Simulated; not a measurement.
# NiTiSn, HSE06: a self-consistent calculation at fixed positions

Program: an electronic-structure code (development build), plane waves with its own PAW datasets. The cell is strained, with displaced atoms. It was generated, and needn't be a real material.

## Input

Lengths are in Å, energies in eV and positions fractional. Keys for the starting density, mixing and convergence are left out.

```yaml
crystal:
  lattice:
    - [-0.020808, 2.867163, 2.8629]
    - [2.855064, -0.014756, 2.856848]
    - [2.877618, 2.883665, -0.03731]
  atoms:
    - { symbol: Ni, position: [0.027314, 0.010254, 0.014748] }
    - { symbol: Ti, position: [0.249187, 0.262607, 0.260931] }
    - { symbol: Sn, position: [0.502835, 0.49448, 0.518422] }
kpoints:
  mp_grid: { grid: [3, 3, 3], shift: [0, 0, 0] }
magnetization:
  spin_polarized: false
scf:
  occupations: { method: fermi_dirac }
hamiltonian:
  pseudopotentials: { kind: paw }
  xc: hse06
basis:
  ecutwfc: 420
```

## Result

The hybrid ran on the mesh above. Its free energy and density were then corrected to a 5×5×5 mesh, by adding the change that a PBE run showed between the two meshes.

- Free energy: -14363.5759 eV per cell, -4787.8586 eV per atom (its zero depends on the PAW datasets)
- Valence electrons: 44
- k-points at the start of the run: 14
- Spin: not polarised

Electrons near each atom are the smooth valence density's integral over a sphere (radii in Å: Ni 1.38, Ti 1.40, Sn 1.40). The spheres may overlap, only waves up to 11 Å⁻¹ are summed, and the values aren't ionic charges.

| Atom | Electrons |
|---|---|
| Ni 1 | 17.90 |
| Ti 2 | 11.44 |
| Sn 3 | 12.72 |

Long-wave Fourier components of the smooth valence density, as the integral over the cell of the density times exp(-iG·r), in electrons:

| h k l | d, Å | Re | Im |
|---|---|---|---|
| 0 0 1 | 3.354 | 4.89 | -8.15 |
| 1 0 0 | 3.329 | 5.28 | -10.1 |
| 0 1 0 | 3.319 | 4.79 | -9.01 |
| 1 1 1 | 3.297 | 5.83 | 3.93 |
| 1 0 1 | 2.883 | 13.7 | -4.12 |
| 1 1 0 | 2.878 | 13.9 | -2.49 |
| 0 1 1 | 2.877 | 14.1 | -1.69 |
| 1 0 -1 | 2.050 | 21.0 | 0.04 |
| 0 1 -1 | 2.048 | 21.0 | 1.06 |
| 1 1 2 | 2.037 | 19.7 | -6.52 |
| 1 -1 0 | 2.036 | 20.8 | -1.01 |
| 2 1 1 | 2.026 | 19.4 | -6.38 |
| 1 2 1 | 2.019 | 19.8 | -5.46 |
| 1 1 -1 | 1.748 | 4.95 | -5.83 |

This state isn't known to be the ground state. Spin polarisation was switched off, and a magnetic state may lie much lower.
